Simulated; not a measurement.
# LiNb2, PBEsol: a self-consistent calculation at fixed positions

Program: an electronic-structure code (development build), plane waves with its own PAW datasets. The cell is a known structure type with other elements put in, at an estimated volume. It was generated, and needn't be a real material.

## Input

Lengths are in Å, energies in eV and positions fractional. Keys for the starting density, mixing and convergence are left out.

```yaml
crystal:
  lattice:
    - [0.0, 2.77211008, 2.77211008]
    - [2.77211008, 0.0, 2.77211008]
    - [2.77211008, 2.77211008, 0.0]
  atoms:
    - { symbol: Li, position: [0.0, 0.0, 0.0] }
    - { symbol: Nb, position: [0.25, 0.25, 0.25] }
    - { symbol: Nb, position: [0.75, 0.75, 0.75] }
kpoints:
  mp_grid: { grid: [6, 6, 6], shift: [0.0, 0.0, 0.0] }
magnetization:
  spin_polarized: false
scf:
  occupations: { method: fermi_dirac }
  lower_state_search: "off"
hamiltonian:
  pseudopotentials: { kind: paw }
  xc: pbesol
basis:
  ecutwfc: 420
```

## Result

- Free energy: -9190.2716 eV per cell, -3063.4239 eV per atom (its zero depends on the PAW datasets)
- Energy extrapolated to zero smearing: -9190.2301 eV per cell
- Valence electrons: 29
- k-points at the start of the run: 16
- Spin: not polarised

Electrons near each atom are the smooth valence density's integral over a sphere (radii in Å: Li 1.40, Nb 1.40). The spheres may overlap, only waves up to 11 Å⁻¹ are summed, and the values aren't ionic charges.

| Atom | Electrons |
|---|---|
| Li 1 | 4.51 |
| Nb 2 | 11.67 |
| Nb 3 | 11.67 |

Long-wave Fourier components of the smooth valence density, as its integral over the cell times exp(-iG·r), in electrons:

| h k l | d, Å | Re | Im |
|---|---|---|---|
| 0 0 1 | 3.201 | 2.00 | 0.00 |
| 0 1 0 | 3.201 | 2.00 | 0.00 |
| 1 0 0 | 3.201 | 2.00 | 0.00 |
| 1 1 1 | 3.201 | 2.00 | 0.00 |
| 0 1 1 | 2.772 | -10.5 | 0.00 |
| 1 0 1 | 2.772 | -10.5 | 0.00 |
| 1 1 0 | 2.772 | -10.5 | 0.00 |
| 0 1 -1 | 1.960 | 8.59 | 0.00 |
| 1 0 -1 | 1.960 | 8.59 | 0.00 |
| 1 1 2 | 1.960 | 8.59 | 0.00 |
| 1 -1 0 | 1.960 | 8.59 | 0.00 |
| 1 2 1 | 1.960 | 8.59 | 0.00 |
| 2 1 1 | 1.960 | 8.59 | 0.00 |
| 0 1 2 | 1.672 | 1.27 | 0.00 |

This state isn't known to be the ground state.
